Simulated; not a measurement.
# Ni4Si8, LDA: a self-consistent calculation at fixed positions

Program: an electronic-structure code (development build), plane waves with its own PAW datasets. The cell is a slab in vacuum. It was generated, and needn't be a real material.

## Input

Lengths are in Å, energies in eV and positions fractional. Keys for the starting density, mixing and convergence are left out.

```yaml
crystal:
  lattice:
    - [4.499521, 0.0, 0.0]
    - [2.211132, -4.074582, 0.0]
    - [0.0, 0.0, 24.41452031]
  atoms:
    - { symbol: Ni, position: [0.189075, 0.007155, 0.34928977] }
    - { symbol: Ni, position: [0.682175, 0.922563, 0.51116861] }
    - { symbol: Ni, position: [0.744514, 0.951719, 0.34815347] }
    - { symbol: Ni, position: [0.203816, 0.949056, 0.51685822] }
    - { symbol: Si, position: [0.090452, 0.766346, 0.43262672] }
    - { symbol: Si, position: [0.552655, 0.706549, 0.59626283] }
    - { symbol: Si, position: [0.700547, 0.501923, 0.37716897] }
    - { symbol: Si, position: [0.167548, 0.454994, 0.5403595] }
    - { symbol: Si, position: [0.326742, 0.150343, 0.43313663] }
    - { symbol: Si, position: [0.849557, 0.097322, 0.59261354] }
    - { symbol: Si, position: [0.673397, 0.458808, 0.4839896] }
    - { symbol: Si, position: [0.221204, 0.380702, 0.65184653] }
kpoints:
  mp_grid: { grid: [5, 5, 1], shift: [0.5, 0.0, 0.0] }
magnetization:
  spin_polarized: false
scf:
  occupations: { method: fermi_dirac }
  lower_state_search: "off"
hamiltonian:
  pseudopotentials: { kind: paw }
  xc: lda
efield:
  axis: 3
  dipole_correction: true
  amplitude: -0.042
basis:
  ecutwfc: 420
```

## Result

- Free energy: -27958.9872 eV per cell, -2329.9156 eV per atom (its zero depends on the PAW datasets)
- Energy extrapolated to zero smearing: -27958.8713 eV per cell
- Valence electrons: 104
- k-points at the start of the run: 13
- Spin: not polarised

Electrons near each atom are the smooth valence density's integral over a sphere (radii in Å: Ni 1.38, Si 1.40). The spheres may overlap, only waves up to 11 Å⁻¹ are summed, and the values aren't ionic charges.

| Atom | Electrons |
|---|---|
| Ni 1 | 17.95 |
| Ni 2 | 18.59 |
| Ni 3 | 17.84 |
| Ni 4 | 18.68 |
| Si 5 | 3.57 |
| Si 6 | 3.31 |
| Si 7 | 3.37 |
| Si 8 | 3.58 |
| Si 9 | 3.57 |
| Si 10 | 3.35 |
| Si 11 | 3.62 |
| Si 12 | 2.80 |

Long-wave Fourier components of the smooth valence density, as its integral over the cell times exp(-iG·r), in electrons:

| h k l | d, Å | Re | Im |
|---|---|---|---|
| 0 0 1 | 24.415 | -82.9 | -23.8 |
| 0 0 2 | 12.207 | 36.7 | 25.0 |
| 0 0 3 | 8.138 | -0.98 | -0.96 |
| 0 0 4 | 6.104 | -0.95 | -29.5 |
| 0 0 5 | 4.883 | -23.9 | 42.7 |
| 0 1 0 | 4.075 | 53.2 | 14.7 |
| 0 0 6 | 4.069 | 48.2 | -30.2 |
| 0 1 1 | 4.019 | -38.4 | -35.0 |
| 0 1 -1 | 4.019 | -44.4 | 8.36 |
| 1 0 0 | 3.955 | 3.07 | -0.17 |
| 1 1 0 | 3.923 | -3.34 | -4.01 |
| 1 0 1 | 3.904 | 1.48 | -3.36 |
| 1 0 -1 | 3.904 | -3.47 | 4.34 |
| 1 1 1 | 3.873 | 2.43 | 3.17 |

This state isn't known to be the ground state.
